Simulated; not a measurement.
# Mo6Sn2, PBE: a self-consistent calculation at fixed positions

Program: an electronic-structure code (development build), plane waves with its own PAW datasets. The cell is strained, with displaced atoms. It was generated, and needn't be a real material.

## Input

Lengths are in Å, energies in eV and positions fractional. Keys for the starting density, mixing and convergence are left out.

```yaml
crystal:
  lattice:
    - [5.344245, -0.020288, 0.031051]
    - [-0.020288, 5.041225, -0.108574]
    - [0.031051, -0.108574, 5.195076]
  atoms:
    - { symbol: Mo, position: [0.232893, 0.97469, 0.520077] }
    - { symbol: Mo, position: [0.494993, 0.735913, 0.029051] }
    - { symbol: Mo, position: [0.763757, 0.021416, 0.525687] }
    - { symbol: Mo, position: [0.499676, 0.232103, 0.954475] }
    - { symbol: Mo, position: [0.99147, 0.503192, 0.716258] }
    - { symbol: Mo, position: [0.992424, 0.485174, 0.211427] }
    - { symbol: Sn, position: [0.980959, 0.976448, 0.964965] }
    - { symbol: Sn, position: [0.530691, 0.49944, 0.490431] }
kpoints:
  mp_grid: { grid: [4, 4, 4], shift: [0.5, 0.0, 0.0] }
magnetization:
  spin_polarized: false
scf:
  occupations: { method: fermi_dirac }
  lower_state_search: "off"
hamiltonian:
  pseudopotentials: { kind: paw }
  xc: pbe
basis:
  ecutwfc: 420
```

## Result

- Free energy: -41782.1543 eV per cell, -5222.7693 eV per atom (its zero depends on the PAW datasets)
- Energy extrapolated to zero smearing: -41782.0583 eV per cell
- Valence electrons: 112
- k-points at the start of the run: 32
- Spin: not polarised

Electrons near each atom are the smooth valence density's integral over a sphere (radii in Å: Mo 1.40, Sn 1.40). The spheres may overlap, only waves up to 11 Å⁻¹ are summed, and the values aren't ionic charges.

| Atom | Electrons |
|---|---|
| Mo 1 | 12.68 |
| Mo 2 | 12.71 |
| Mo 3 | 12.81 |
| Mo 4 | 12.72 |
| Mo 5 | 12.78 |
| Mo 6 | 12.66 |
| Sn 7 | 12.71 |
| Sn 8 | 12.61 |

Long-wave Fourier components of the smooth valence density, as its integral over the cell times exp(-iG·r), in electrons:

| h k l | d, Å | Re | Im |
|---|---|---|---|
| 1 0 0 | 5.344 | 2.37 | 4.38 |
| 0 0 1 | 5.191 | -0.34 | 6.27 |
| 0 1 0 | 5.038 | -0.06 | 1.11 |
| 1 0 1 | 3.745 | -1.61 | 1.03 |
| 1 0 -1 | 3.702 | -0.42 | -3.03 |
| 0 1 -1 | 3.694 | -2.58 | -4.49 |
| 1 -1 0 | 3.679 | -1.09 | -2.35 |
| 1 1 0 | 3.652 | 4.65 | -0.78 |
| 0 1 1 | 3.541 | 3.43 | 6.67 |
| 1 -1 1 | 3.058 | 4.37 | 2.68 |
| 1 1 -1 | 3.020 | 1.03 | 2.00 |
| 1 1 1 | 2.955 | -9.28 | 4.37 |
| 1 -1 -1 | 2.948 | -4.00 | 0.99 |
| 2 0 0 | 2.672 | 27.7 | 0.54 |

This state isn't known to be the ground state.
